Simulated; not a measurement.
# CeRe2, a composed functional: a self-consistent calculation at fixed positions

Program: an electronic-structure code (development build), plane waves with its own PAW datasets. The cell is a known structure type with other elements put in, at an estimated volume. It was generated, and needn't be a real material.

## Input

Lengths are in Å, energies in eV and positions fractional. Keys for the starting density, mixing and convergence are left out.

```yaml
crystal:
  lattice:
    - [0.0, 3.09873517, 3.09873517]
    - [3.09873517, 0.0, 3.09873517]
    - [3.09873517, 3.09873517, 0.0]
  atoms:
    - { symbol: Ce, position: [0.0, 0.0, 0.0] }
    - { symbol: Re, position: [0.25, 0.25, 0.25] }
    - { symbol: Re, position: [0.75, 0.75, 0.75] }
kpoints:
  mp_grid: { grid: [5, 5, 5], shift: [0.0, 0.0, 0.0] }
magnetization:
  spin_polarized: false
scf:
  occupations: { method: fermi_dirac, width: 0.0321 }
  lower_state_search: "off"
hamiltonian:
  pseudopotentials: { kind: paw }
  xc:
    exchange: { pbe: { weight: 1.0, kappa: 1.03, mu: 0.2023 } }
    correlation: lyp
basis:
  ecutwfc: 420
```

## Result

- Free energy: -28219.6983 eV per cell, -9406.5661 eV per atom (its zero depends on the PAW datasets)
- Energy extrapolated to zero smearing: -28219.6919 eV per cell
- Valence electrons: 42
- k-points at the start of the run: 10
- Spin: not polarised

Electrons near each atom are the smooth valence density's integral over a sphere (radii in Å: Ce 1.40, Re 1.40). The spheres may overlap, only waves up to 11 Å⁻¹ are summed, and the values aren't ionic charges.

| Atom | Electrons |
|---|---|
| Ce 1 | 10.27 |
| Re 2 | 13.77 |
| Re 3 | 13.77 |

Long-wave Fourier components of the smooth valence density, as its integral over the cell times exp(-iG·r), in electrons:

| h k l | d, Å | Re | Im |
|---|---|---|---|
| 0 0 1 | 3.578 | 6.03 | 0.00 |
| 0 1 0 | 3.578 | 6.03 | 0.00 |
| 1 0 0 | 3.578 | 6.03 | 0.00 |
| 1 1 1 | 3.578 | 6.03 | 0.00 |
| 0 1 1 | 3.099 | -12.1 | 0.00 |
| 1 0 1 | 3.099 | -12.1 | 0.00 |
| 1 1 0 | 3.099 | -12.1 | 0.00 |
| 0 1 -1 | 2.191 | 12.9 | 0.00 |
| 1 0 -1 | 2.191 | 12.9 | 0.00 |
| 1 1 2 | 2.191 | 12.9 | 0.00 |
| 1 2 1 | 2.191 | 12.9 | 0.00 |
| 1 -1 0 | 2.191 | 12.9 | 0.00 |
| 2 1 1 | 2.191 | 12.9 | 0.00 |
| 0 1 2 | 1.869 | 0.87 | 0.00 |

This state isn't known to be the ground state.
